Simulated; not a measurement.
# Sn2Tm2Pd4, r2SCAN: a self-consistent calculation at fixed positions

Program: an electronic-structure code (development build), plane waves with its own PAW datasets. The cell matches entry 1522425 of the Crystallography Open Database, at 1.003 times its volume per atom.

## Input

Lengths are in Å, energies in eV and positions fractional. Keys for the starting density, mixing and convergence are left out.

```yaml
crystal:
  lattice:
    - [3.37317399, 3.37317399, 6.74634798]
    - [6.74634798, 3.37317399, 3.37317399]
    - [3.37317399, 6.74634798, 3.37317399]
  atoms:
    - { symbol: Sn, position: [0.0, 0.0, 0.0] }
    - { symbol: Sn, position: [0.5, 0.5, 0.5] }
    - { symbol: Tm, position: [0.25, 0.25, 0.25] }
    - { symbol: Tm, position: [0.75, 0.75, 0.75] }
    - { symbol: Pd, position: [0.125, 0.125, 0.125] }
    - { symbol: Pd, position: [0.625, 0.625, 0.625] }
    - { symbol: Pd, position: [0.375, 0.375, 0.375] }
    - { symbol: Pd, position: [0.875, 0.875, 0.875] }
kpoints:
  mp_grid: { grid: [5, 5, 5], shift: [0.5, 0.5, 0.5] }
magnetization:
  spin_polarized: true
scf:
  occupations: { method: gaussian, width: 0.0258 }
hamiltonian:
  pseudopotentials: { kind: paw }
  xc: r2scan
basis:
  ecutwfc: 500
```

## Result

- Free energy: -65872.7804 eV per cell, -8234.0975 eV per atom (its zero depends on the PAW datasets)
- Energy extrapolated to zero smearing: -65872.7782 eV per cell
- Valence electrons: 146
- k-points at the start of the run: 63 (the crystal's symmetry wasn't imposed)
- Spin: collinear
- Total spin moment of the cell: about 3.3 μB

Electrons near each atom are the smooth valence density's integral over a sphere (radii in Å: Sn 1.40, Tm 1.40, Pd 1.40). The spheres may overlap, only waves up to 11 Å⁻¹ are summed, and the values aren't ionic charges. The spin moments are the program's own, from other spheres that don't overlap.

| Atom | Electrons | Spin moment, μB |
|---|---|---|
| Sn 1 | 12.22 | -0.01 |
| Sn 2 | 12.22 | -0.01 |
| Tm 3 | 20.87 | 1.67 |
| Tm 4 | 20.87 | 1.67 |
| Pd 5 | 17.36 | 0.00 |
| Pd 6 | 17.36 | 0.00 |
| Pd 7 | 17.36 | 0.00 |
| Pd 8 | 17.36 | 0.00 |

Long-wave Fourier components of the smooth valence density, as its integral over the cell times exp(-iG·r), in electrons:

| h k l | d, Å | Re | Im |
|---|---|---|---|
| 1 0 1 | 3.895 | -15.9 | 0.00 |
| 1 1 0 | 3.895 | -15.9 | 0.00 |
| 0 1 1 | 3.895 | -15.9 | 0.00 |
| 2 2 2 | 3.895 | -15.9 | 0.00 |
| 1 1 2 | 3.373 | 0.36 | 0.00 |
| 2 1 1 | 3.373 | 0.37 | 0.00 |
| 1 2 1 | 3.373 | 0.37 | 0.00 |
| 0 1 -1 | 2.385 | 77.2 | 0.00 |
| 1 0 -1 | 2.385 | 77.2 | 0.00 |
| 1 -1 0 | 2.385 | 77.1 | 0.00 |
| 3 3 2 | 2.385 | 77.2 | 0.00 |
| 2 3 3 | 2.385 | 77.2 | 0.00 |
| 3 2 3 | 2.385 | 77.2 | 0.00 |
| 3 2 1 | 2.034 | -12.9 | 0.00 |

This state isn't known to be the ground state. An open f shell has many self-consistent states, and a run often ends in a higher one.
